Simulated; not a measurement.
# As2Ge2, a composed functional: a self-consistent calculation at fixed positions

Program: an electronic-structure code (development build), plane waves with its own PAW datasets. The cell is strained, with displaced atoms. It was generated, and needn't be a real material.

## Input

Lengths are in Å, energies in eV and positions fractional. Keys for the starting density, mixing and convergence are left out.

```yaml
crystal:
  lattice:
    - [-1.713255, 1.751746, 2.692964]
    - [3.681105, 0.042624, 0.135026]
    - [1.798504, 5.761149, -2.960926]
  atoms:
    - { symbol: As, position: [0.15413, 0.438741, 0.272868] }
    - { symbol: As, position: [0.569208, 0.457056, 0.813716] }
    - { symbol: Ge, position: [0.027897, 0.042372, 0.027394] }
    - { symbol: Ge, position: [0.49949, 0.044273, 0.495304] }
kpoints:
  mp_grid: { grid: [6, 6, 3], shift: [0.0, 0.0, 0.0] }
magnetization:
  spin_polarized: false
scf:
  occupations: { method: fermi_dirac, width: 0.1198 }
  lower_state_search: "off"
hamiltonian:
  pseudopotentials: { kind: paw }
  xc: { exchange: rpbe, correlation: lda }
basis:
  ecutwfc: 420
```

## Result

- Free energy: -18468.4298 eV per cell, -4617.1075 eV per atom (its zero depends on the PAW datasets)
- Energy extrapolated to zero smearing: -18468.3973 eV per cell
- Valence electrons: 58
- k-points at the start of the run: 56
- Spin: not polarised

Electrons near each atom are the smooth valence density's integral over a sphere (radii in Å: As 1.40, Ge 1.40). The spheres may overlap, only waves up to 11 Å⁻¹ are summed, and the values aren't ionic charges.

| Atom | Electrons |
|---|---|
| As 1 | 14.32 |
| As 2 | 14.22 |
| Ge 3 | 13.25 |
| Ge 4 | 12.88 |

Long-wave Fourier components of the smooth valence density, as its integral over the cell times exp(-iG·r), in electrons:

| h k l | d, Å | Re | Im |
|---|---|---|---|
| 0 0 1 | 6.465 | 3.17 | -3.46 |
| 1 0 0 | 3.262 | -3.75 | -6.06 |
| 0 0 2 | 3.233 | 2.01 | 7.80 |
| 0 1 1 | 3.228 | -4.52 | -2.00 |
| 0 1 0 | 3.188 | -0.58 | -12.1 |
| 1 -1 0 | 3.054 | 5.94 | 1.54 |
| 1 0 1 | 3.019 | 2.24 | -14.2 |
| 1 -1 -1 | 2.975 | 6.21 | -8.20 |
| 1 0 -1 | 2.816 | 26.1 | 16.0 |
| 0 1 2 | 2.659 | 33.4 | -10.9 |
| 0 1 -1 | 2.594 | -0.67 | 1.14 |
| 1 -1 1 | 2.588 | 34.4 | 6.71 |
| 1 -1 -2 | 2.450 | -4.98 | -6.71 |
| 1 0 2 | 2.402 | -0.93 | -4.65 |

This state isn't known to be the ground state.
